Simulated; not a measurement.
# Ir2In4, a composed functional: a self-consistent calculation at fixed positions

Program: an electronic-structure code (development build), plane waves with its own PAW datasets. The cell is a known structure type with other elements put in, at an estimated volume. It was generated, and needn't be a real material.

## Input

Lengths are in Å, energies in eV and positions fractional. Keys for the starting density, mixing and convergence are left out.

```yaml
crystal:
  lattice:
    - [5.69029981, 0.0, 0.0]
    - [0.0, 6.49944017, 0.0]
    - [0.0, 0.0, 3.15161738]
  atoms:
    - { symbol: Ir, position: [0.0, 0.0, 0.0] }
    - { symbol: Ir, position: [0.5, 0.5, 0.5] }
    - { symbol: In, position: [0.17067, 0.36607, 0.0] }
    - { symbol: In, position: [0.82933, 0.63393, 0.0] }
    - { symbol: In, position: [0.67067, 0.13393, 0.5] }
    - { symbol: In, position: [0.32933, 0.86607, 0.5] }
kpoints:
  mp_grid: { grid: [2, 2, 4], shift: [0, 0, 0] }
magnetization:
  spin_polarized: false
scf:
  occupations: { method: fermi_dirac }
hamiltonian:
  pseudopotentials: { kind: paw }
  xc:
    exchange: pbe
    correlation: pbe
    exx: { coeff: 0.225, omega: 0.328 }
basis:
  ecutwfc: 420
```

## Result

The hybrid ran on the mesh above. Its free energy and density were then corrected to a 3×3×6 mesh, by adding the change that a PBE run showed between the two meshes.

- Free energy: -46277.2038 eV per cell, -7712.8673 eV per atom (its zero depends on the PAW datasets)
- Valence electrons: 86
- k-points at the start of the run: 12
- Spin: not polarised

Electrons near each atom are the smooth valence density's integral over a sphere (radii in Å: Ir 1.40, In 1.40). The spheres may overlap, only waves up to 11 Å⁻¹ are summed, and the values aren't ionic charges.

| Atom | Electrons |
|---|---|
| Ir 1 | 16.27 |
| Ir 2 | 16.27 |
| In 3 | 11.76 |
| In 4 | 11.76 |
| In 5 | 11.76 |
| In 6 | 11.76 |

Long-wave Fourier components of the smooth valence density, as the integral over the cell of the density times exp(-iG·r), in electrons:

| h k l | d, Å | Re | Im |
|---|---|---|---|
| 1 1 0 | 4.281 | 13.8 | 0.00 |
| 1 -1 0 | 4.281 | 13.8 | 0.00 |
| 0 2 0 | 3.250 | 17.9 | 0.00 |
| 2 0 0 | 2.845 | 3.29 | 0.00 |
| 0 1 1 | 2.836 | -0.19 | 0.00 |
| 0 1 -1 | 2.836 | -0.19 | 0.00 |
| 1 2 0 | 2.822 | 24.9 | 0.00 |
| 1 -2 0 | 2.822 | -24.9 | 0.00 |
| 1 0 1 | 2.757 | 31.7 | 0.00 |
| 1 0 -1 | 2.757 | 31.7 | 0.00 |
| 2 1 0 | 2.606 | -16.5 | 0.00 |
| 2 -1 0 | 2.606 | 16.5 | 0.00 |
| 1 1 1 | 2.538 | -16.7 | 0.00 |
| 1 1 -1 | 2.538 | -16.7 | 0.00 |

This state isn't known to be the ground state.
